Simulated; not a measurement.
# Al3Lu2Ge4, a composed functional: a self-consistent calculation at fixed positions

Program: an electronic-structure code (development build), plane waves with its own PAW datasets. The cell is a crystal's, with a point defect. It was generated, and needn't be a real material.

## Input

Lengths are in Å, energies in eV and positions fractional. Keys for the starting density, mixing and convergence are left out.

```yaml
crystal:
  lattice:
    - [6.171884, 3.695011, -0.107125]
    - [-2.032087, 3.65135, -0.046977]
    - [4.054164, -0.092036, 6.314185]
  atoms:
    - { symbol: Al, position: [0.349018, 0.307742, 0.63393] }
    - { symbol: Al, position: [0.84202, 0.818983, 0.636607] }
    - { symbol: Al, position: [0.659377, 0.686641, 0.36232] }
    - { symbol: Lu, position: [0.998621, 0.998566, 0.000262] }
    - { symbol: Lu, position: [0.500131, 0.497518, 0.997598] }
    - { symbol: Ge, position: [0.043503, 0.629536, 0.255118] }
    - { symbol: Ge, position: [0.540368, 0.129748, 0.254988] }
    - { symbol: Ge, position: [0.464308, 0.869388, 0.746584] }
    - { symbol: Ge, position: [0.960367, 0.380987, 0.74968] }
kpoints:
  mp_grid: { grid: [3, 5, 3], shift: [0.0, 0.0, 0.0] }
magnetization:
  spin_polarized: false
scf:
  occupations: { method: tetrahedron }
  lower_state_search: "off"
hamiltonian:
  pseudopotentials: { kind: paw }
  xc:
    exchange: { pbe: { weight: 1.0, kappa: 0.772, mu: 0.2535 } }
    correlation: pbesol
basis:
  ecutwfc: 420
```

## Result

- Free energy: -48481.2076 eV per cell, -5386.8008 eV per atom (its zero depends on the PAW datasets)
- Valence electrons: 115
- k-points at the start of the run: 23
- Spin: not polarised

Electrons near each atom are the smooth valence density's integral over a sphere (radii in Å: Al 1.40, Lu 1.40, Ge 1.40). The spheres may overlap, only waves up to 11 Å⁻¹ are summed, and the values aren't ionic charges.

| Atom | Electrons |
|---|---|
| Al 1 | 2.26 |
| Al 2 | 2.26 |
| Al 3 | 2.31 |
| Lu 4 | 22.88 |
| Lu 5 | 22.86 |
| Ge 6 | 13.06 |
| Ge 7 | 13.23 |
| Ge 8 | 13.38 |
| Ge 9 | 13.16 |

Long-wave Fourier components of the smooth valence density, as its integral over the cell times exp(-iG·r), in electrons:

| h k l | d, Å | Re | Im |
|---|---|---|---|
| 0 0 1 | 6.341 | 39.8 | 1.71 |
| 1 0 0 | 6.335 | -1.30 | 2.08 |
| 1 0 1 | 6.174 | 1.70 | -0.42 |
| 0 1 -1 | 3.993 | -0.10 | -0.42 |
| 0 1 0 | 3.940 | -0.91 | 1.39 |
| 1 0 -1 | 3.692 | 0.46 | -0.27 |
| 1 1 0 | 3.660 | 14.8 | 2.04 |
| 1 0 2 | 3.597 | -0.56 | -0.68 |
| 2 0 1 | 3.594 | 15.1 | 0.67 |
| 1 -1 1 | 3.563 | 14.7 | 0.87 |
| 1 1 -1 | 3.219 | 2.95 | 0.84 |
| 0 0 2 | 3.171 | -4.93 | 0.75 |
| 2 0 0 | 3.167 | 69.8 | 0.00 |
| 1 1 1 | 3.123 | 69.5 | -1.13 |

This state isn't known to be the ground state.
